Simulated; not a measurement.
# Cl6CoPd, PBE: a self-consistent calculation at fixed positions

Program: an electronic-structure code (development build), plane waves with its own PAW datasets. The cell is a known structure type with other elements put in, then strained and with its atoms displaced. It was generated, and needn't be a real material.

## Input

Lengths are in Å, energies in eV and positions fractional. Keys for the starting density, mixing and convergence are left out.

```yaml
crystal:
  lattice:
    - [3.130608, 5.431235, 0.232693]
    - [-2.915882, 5.307263, 0.053449]
    - [0.090153, -3.43044, 5.361077]
  atoms:
    - { symbol: Cl, position: [0.256089, 0.634914, 0.765398] }
    - { symbol: Cl, position: [0.913259, 0.256681, 0.801643] }
    - { symbol: Cl, position: [0.612366, 0.864336, 0.756666] }
    - { symbol: Cl, position: [0.773257, 0.367301, 0.223195] }
    - { symbol: Cl, position: [0.061111, 0.784377, 0.199068] }
    - { symbol: Cl, position: [0.387133, 0.066742, 0.189089] }
    - { symbol: Co, position: [0.514159, 0.499411, 0.527553], spin: 3.0 }
    - { symbol: Pd, position: [0.00546, 0.990693, 0.974961], spin: 1.0 }
kpoints:
  mp_grid: { grid: [4, 4, 4], shift: [0.5, 0.5, 0.0] }
magnetization:
  spin_polarized: true
scf:
  occupations: { method: gaussian, width: 0.0755 }
hamiltonian:
  pseudopotentials: { kind: paw }
  xc: pbe
basis:
  ecutwfc: 420
```

## Result

- Free energy: -18576.6179 eV per cell, -2322.0772 eV per atom (its zero depends on the PAW datasets)
- Energy extrapolated to zero smearing: -18576.6179 eV per cell
- Valence electrons: 77
- k-points at the start of the run: 32
- Spin: collinear
- Total spin moment of the cell: about 3.0 μB

Electrons near each atom are the smooth valence density's integral over a sphere (radii in Å: Cl 1.28, Co 1.39, Pd 1.40). The spheres may overlap, only waves up to 11 Å⁻¹ are summed, and the values aren't ionic charges. The spin moments are the program's own, from other spheres that don't overlap.

| Atom | Electrons | Spin moment, μB |
|---|---|---|
| Cl 1 | 6.41 | 0.08 |
| Cl 2 | 6.42 | 0.07 |
| Cl 3 | 6.18 | 0.11 |
| Cl 4 | 6.25 | 0.05 |
| Cl 5 | 6.33 | 0.06 |
| Cl 6 | 6.14 | 0.03 |
| Co 7 | 16.09 | 2.34 |
| Pd 8 | 18.10 | 0.00 |

Long-wave Fourier components of the smooth valence density, as its integral over the cell times exp(-iG·r), in electrons:

| h k l | d, Å | Re | Im |
|---|---|---|---|
| 0 0 1 | 5.444 | 7.74 | 5.40 |
| 1 0 0 | 5.202 | 2.35 | 1.52 |
| 1 1 -1 | 5.016 | 0.13 | -4.14 |
| 0 1 0 | 4.900 | 2.30 | 2.61 |
| 1 1 0 | 4.592 | 31.5 | -4.19 |
| 0 1 -1 | 4.420 | 33.1 | 2.37 |
| 1 0 -1 | 4.323 | 30.0 | -0.40 |
| 1 0 1 | 3.373 | 25.4 | -3.54 |
| 1 1 -2 | 3.169 | 19.9 | 0.00 |
| 0 1 1 | 3.168 | 22.2 | -1.91 |
| 2 1 -1 | 3.128 | 14.7 | -1.31 |
| 1 2 -1 | 3.025 | 13.0 | 0.08 |
| 1 -1 0 | 3.018 | 14.4 | -1.92 |
| 1 1 1 | 2.856 | -0.15 | 4.45 |

This state isn't known to be the ground state.
